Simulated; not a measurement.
# B3H3Co3, r2SCAN: a self-consistent calculation at fixed positions

Program: an electronic-structure code (development build), plane waves with its own PAW datasets. The cell is a known structure type with other elements put in, then strained and with its atoms displaced. It was generated, and needn't be a real material.

## Input

Lengths are in Å, energies in eV and positions fractional. Keys for the starting density, mixing and convergence are left out.

```yaml
crystal:
  lattice:
    - [2.67368, 4.59968, 0.018251]
    - [-2.690268, 4.609258, -0.058476]
    - [0.0411, -0.01244, 2.781067]
  atoms:
    - { symbol: B, position: [0.006216, 0.993905, 0.497617] }
    - { symbol: H, position: [0.592469, 0.381756, 0.013984] }
    - { symbol: H, position: [0.413472, 0.986077, 0.06576] }
    - { symbol: H, position: [0.99655, 0.589045, 0.013632] }
    - { symbol: Co, position: [0.258498, 0.716553, 0.525276] }
    - { symbol: Co, position: [0.742625, 0.00228, 0.540754] }
    - { symbol: Co, position: [0.983175, 0.263134, 0.521286] }
    - { symbol: B, position: [0.348957, 0.325613, 0.549786] }
    - { symbol: B, position: [0.69511, 0.652531, 0.487777] }
kpoints:
  mp_grid: { grid: [4, 4, 6], shift: [0.0, 0.0, 0.0] }
magnetization:
  spin_polarized: false
scf:
  occupations: { method: tetrahedron }
  lower_state_search: "off"
hamiltonian:
  pseudopotentials: { kind: paw }
  xc: r2scan
total_charge: -2
basis:
  ecutwfc: 500
```

## Result

- Free energy: -15867.9694 eV per cell, -1763.1077 eV per atom (its zero depends on the PAW datasets)
- Valence electrons: 65
- k-points at the start of the run: 52
- Spin: not polarised

Electrons near each atom are the smooth valence density's integral over a sphere (radii in Å: B 1.15, H 0.66, Co 1.39). The spheres may overlap, only waves up to 11 Å⁻¹ are summed, and the values aren't ionic charges.

| Atom | Electrons |
|---|---|
| B 1 | 9.63 |
| H 2 | 0.53 |
| H 3 | 0.52 |
| H 4 | 0.53 |
| Co 5 | 18.16 |
| Co 6 | 18.37 |
| Co 7 | 18.31 |
| B 8 | 3.02 |
| B 9 | 2.97 |

Long-wave Fourier components of the smooth valence density, as its integral over the cell times exp(-iG·r), in electrons:

| h k l | d, Å | Re | Im |
|---|---|---|---|
| 0 1 0 | 4.641 | 10.2 | -0.60 |
| 1 0 0 | 4.627 | 13.1 | 1.80 |
| 1 1 0 | 4.604 | 14.1 | 2.53 |
| 0 0 1 | 2.780 | -38.2 | 6.58 |
| 1 -1 0 | 2.681 | -11.8 | 25.1 |
| 1 2 0 | 2.668 | -13.4 | 22.4 |
| 2 1 0 | 2.660 | -6.37 | -24.0 |
| 0 1 -1 | 2.417 | -8.25 | -1.74 |
| 1 0 1 | 2.405 | -11.5 | 0.24 |
| 1 1 -1 | 2.389 | -9.27 | -3.17 |
| 1 1 1 | 2.371 | -13.1 | 0.29 |
| 1 0 -1 | 2.362 | -9.38 | -2.27 |
| 0 1 1 | 2.354 | -7.89 | 2.45 |
| 0 2 0 | 2.320 | -8.71 | -2.85 |

This state isn't known to be the ground state.
